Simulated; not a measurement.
# Pb2Co3S2, a composed functional: a self-consistent calculation at fixed positions

Program: an electronic-structure code (development build), plane waves with its own PAW datasets. The cell is a known structure type with other elements put in, then strained and with its atoms displaced. It was generated, and needn't be a real material.

## Input

Lengths are in Å, energies in eV and positions fractional. Keys for the starting density, mixing and convergence are left out.

```yaml
crystal:
  lattice:
    - [2.863825, -1.78371, -4.617153]
    - [-0.001079, 3.002214, -4.41798]
    - [2.519278, 1.58354, 4.476932]
  atoms:
    - { symbol: Pb, position: [0.017403, 0.996511, 0.99387] }
    - { symbol: Pb, position: [0.483436, 0.501494, 0.468682] }
    - { symbol: Co, position: [0.537948, 0.998463, 0.541924] }
    - { symbol: Co, position: [0.017016, 0.459722, 0.498666] }
    - { symbol: Co, position: [0.006819, 0.985212, 0.469371] }
    - { symbol: S, position: [0.258692, 0.291495, 0.821203] }
    - { symbol: S, position: [0.697693, 0.726926, 0.126522] }
kpoints:
  mp_grid: { grid: [2, 3, 3], shift: [0, 0, 0] }
magnetization:
  spin_polarized: false
scf:
  occupations: { method: cold, width: 0.0364 }
hamiltonian:
  pseudopotentials: { kind: paw }
  xc: { preset: r2scan0, exx: 0.28 }
basis:
  ecutwfc: 500
```

## Result

The hybrid ran on the mesh above. Its free energy and density were then corrected to a 4×4×4 mesh, by adding the change that an r2SCAN run showed between the two meshes.

- Free energy: -41030.2848 eV per cell, -5861.4693 eV per atom (its zero depends on the PAW datasets)
- Valence electrons: 91
- k-points at the start of the run: 10
- Spin: not polarised

Electrons near each atom are the smooth valence density's integral over a sphere (radii in Å: Pb 1.40, Co 1.39, S 1.32). The spheres may overlap, only waves up to 11 Å⁻¹ are summed, and the values aren't ionic charges.

| Atom | Electrons |
|---|---|
| Pb 1 | 12.15 |
| Pb 2 | 12.08 |
| Co 3 | 16.95 |
| Co 4 | 17.37 |
| Co 5 | 17.18 |
| S 6 | 6.05 |
| S 7 | 5.52 |

Long-wave Fourier components of the smooth valence density, as its integral over the cell times exp(-iG·r), in electrons:

| h k l | d, Å | Re | Im |
|---|---|---|---|
| 1 0 0 | 4.631 | 13.6 | -1.11 |
| 1 1 -1 | 4.495 | 12.9 | 4.57 |
| 0 1 0 | 4.345 | 13.4 | -1.77 |
| 0 0 1 | 4.262 | -38.2 | 0.08 |
| 1 0 -1 | 3.936 | -1.81 | 3.30 |
| 0 1 -1 | 3.790 | -2.11 | 0.46 |
| 1 1 0 | 3.780 | -1.79 | 1.37 |
| 2 1 -1 | 2.855 | 6.83 | 3.81 |
| 1 -1 0 | 2.782 | 6.99 | 6.46 |
| 1 0 1 | 2.684 | 2.44 | -3.91 |
| 1 1 -2 | 2.681 | 3.55 | -12.8 |
| 1 2 -1 | 2.669 | 6.20 | -5.44 |
| 0 1 1 | 2.613 | 4.05 | 4.56 |
| 2 0 -1 | 2.445 | -33.6 | 6.32 |

This state isn't known to be the ground state.
